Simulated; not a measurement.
# F12Ta2Ag, r2SCAN: a self-consistent calculation at fixed positions

Program: an electronic-structure code (development build), plane waves with its own PAW datasets. The cell is a slab in vacuum. It was generated, and needn't be a real material.

## Input

Lengths are in Å, energies in eV and positions fractional. Keys for the starting density, mixing and convergence are left out.

```yaml
crystal:
  lattice:
    - [8.932789, 0.0, 0.0]
    - [1.065195, -9.096435, 0.0]
    - [0.0, 0.0, 18.58487925]
  atoms:
    - { symbol: F, position: [0.120478, 0.354983, 0.45736106] }
    - { symbol: F, position: [0.814379, 0.119306, 0.53334639] }
    - { symbol: F, position: [0.1579, 0.040117, 0.5168491] }
    - { symbol: F, position: [0.778973, 0.41028, 0.4686457] }
    - { symbol: F, position: [0.421511, 0.397966, 0.45863625] }
    - { symbol: F, position: [0.512223, 0.109606, 0.5276314] }
    - { symbol: F, position: [0.348294, 0.840658, 0.46186142] }
    - { symbol: F, position: [0.56467, 0.63098, 0.52947699] }
    - { symbol: F, position: [0.067357, 0.837167, 0.45811775] }
    - { symbol: F, position: [0.870909, 0.646443, 0.53793095] }
    - { symbol: Ta, position: [0.193614, 0.854733, 0.53307474] }
    - { symbol: Ta, position: [0.717458, 0.616701, 0.46571294] }
    - { symbol: F, position: [0.215323, 0.654561, 0.54263894] }
    - { symbol: F, position: [0.71038, 0.84625, 0.46084577] }
    - { symbol: Ag, position: [0.967606, 0.249889, 0.49321341] }
kpoints:
  mp_grid: { grid: [2, 2, 1], shift: [0.5, 0.5, 0.0] }
magnetization:
  spin_polarized: false
scf:
  occupations: { method: fermi_dirac }
  lower_state_search: "off"
hamiltonian:
  pseudopotentials: { kind: paw }
  xc: r2scan
efield:
  axis: 3
  dipole_correction: true
basis:
  ecutwfc: 500
```

## Result

- Free energy: -37200.3060 eV per cell, -2480.0204 eV per atom (its zero depends on the PAW datasets)
- Energy extrapolated to zero smearing: -37200.0208 eV per cell
- Valence electrons: 129
- k-points at the start of the run: 2
- Spin: not polarised

Electrons near each atom are the smooth valence density's integral over a sphere (radii in Å: F 0.96, Ta 1.40, Ag 1.40). The spheres may overlap, only waves up to 11 Å⁻¹ are summed, and the values aren't ionic charges.

| Atom | Electrons |
|---|---|
| F 1 | 6.69 |
| F 2 | 6.62 |
| F 3 | 6.87 |
| F 4 | 6.75 |
| F 5 | 6.47 |
| F 6 | 6.45 |
| F 7 | 6.69 |
| F 8 | 6.75 |
| F 9 | 6.76 |
| F 10 | 6.68 |
| Ta 11 | 12.45 |
| Ta 12 | 11.46 |
| F 13 | 6.76 |
| F 14 | 6.62 |
| Ag 15 | 18.16 |

Long-wave Fourier components of the smooth valence density, as its integral over the cell times exp(-iG·r), in electrons:

| h k l | d, Å | Re | Im |
|---|---|---|---|
| 0 0 1 | 18.585 | -125 | -2.98 |
| 0 0 2 | 9.292 | 113 | 5.50 |
| 0 1 0 | 9.096 | -1.49 | 7.48 |
| 1 0 0 | 8.872 | 19.0 | 3.21 |
| 0 1 1 | 8.170 | -0.47 | -2.94 |
| 0 1 -1 | 8.170 | 2.87 | -10.4 |
| 1 0 1 | 8.007 | -16.3 | -2.93 |
| 1 0 -1 | 8.007 | -20.9 | -3.60 |
| 1 1 0 | 6.756 | 12.0 | -29.0 |
| 0 1 2 | 6.500 | 2.79 | -2.67 |
| 0 1 -2 | 6.500 | -3.56 | 11.4 |
| 1 0 2 | 6.417 | 13.3 | 2.88 |
| 1 0 -2 | 6.417 | 21.9 | 3.97 |
| 1 1 1 | 6.350 | -14.5 | 32.3 |

This state isn't known to be the ground state.
